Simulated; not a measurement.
# Li3Bi, PBE with spin-orbit coupling: a self-consistent calculation at fixed positions

Program: an electronic-structure code (development build), plane waves with its own PAW datasets. The cell is a known structure type with other elements put in, at an estimated volume. It was generated, and needn't be a real material.

## Input

Lengths are in Å, energies in eV and positions fractional. Keys for the starting density, mixing and convergence are left out.

```yaml
crystal:
  lattice:
    - [0.0, 3.395178, 3.395178]
    - [3.395178, 0.0, 3.395178]
    - [3.395178, 3.395178, 0.0]
  atoms:
    - { symbol: Li, position: [0.25, 0.25, 0.25] }
    - { symbol: Li, position: [0.75, 0.75, 0.75] }
    - { symbol: Bi, position: [0.0, 0.0, 0.0] }
    - { symbol: Li, position: [0.5, 0.5, 0.5] }
kpoints:
  mp_grid: { grid: [5, 5, 5], shift: [0.0, 0.0, 0.0] }
magnetization:
  noncollinear: true
  spin_orbit: true
scf:
  occupations: { method: fermi_dirac, width: 0.1432 }
hamiltonian:
  pseudopotentials: { kind: paw_fr }
  xc: pbe
basis:
  ecutwfc: 420
```

## Result

- Free energy: -13054.5575 eV per cell, -3263.6394 eV per atom (its zero depends on the PAW datasets)
- Energy extrapolated to zero smearing: -13054.5441 eV per cell
- Valence electrons: 24
- k-points at the start of the run: 10
- Spin: spinor wavefunctions, with every site's spin moment under 0.01 μB

Electrons near each atom are the smooth valence density's integral over a sphere (radii in Å: Li 1.40, Bi 1.40). The spheres may overlap, only waves up to 11 Å⁻¹ are summed, and the values aren't ionic charges.

| Atom | Electrons |
|---|---|
| Li 1 | 2.64 |
| Li 2 | 2.64 |
| Bi 3 | 13.00 |
| Li 4 | 2.45 |

Long-wave Fourier components of the smooth valence density, as its integral over the cell times exp(-iG·r), in electrons:

| h k l | d, Å | Re | Im |
|---|---|---|---|
| 0 0 1 | 3.920 | 8.08 | 0.00 |
| 0 1 0 | 3.920 | 8.08 | 0.00 |
| 1 0 0 | 3.920 | 8.08 | 0.00 |
| 1 1 1 | 3.920 | 8.08 | 0.00 |
| 0 1 1 | 3.395 | 6.99 | 0.00 |
| 1 0 1 | 3.395 | 6.99 | 0.00 |
| 1 1 0 | 3.395 | 6.99 | 0.00 |
| 0 1 -1 | 2.401 | 10.7 | 0.00 |
| 1 0 -1 | 2.401 | 10.7 | 0.00 |
| 1 1 2 | 2.401 | 10.7 | 0.00 |
| 1 -1 0 | 2.401 | 10.7 | 0.00 |
| 1 2 1 | 2.401 | 10.7 | 0.00 |
| 2 1 1 | 2.401 | 10.7 | 0.00 |
| 0 1 2 | 2.047 | 2.97 | 0.00 |

This state isn't known to be the ground state.
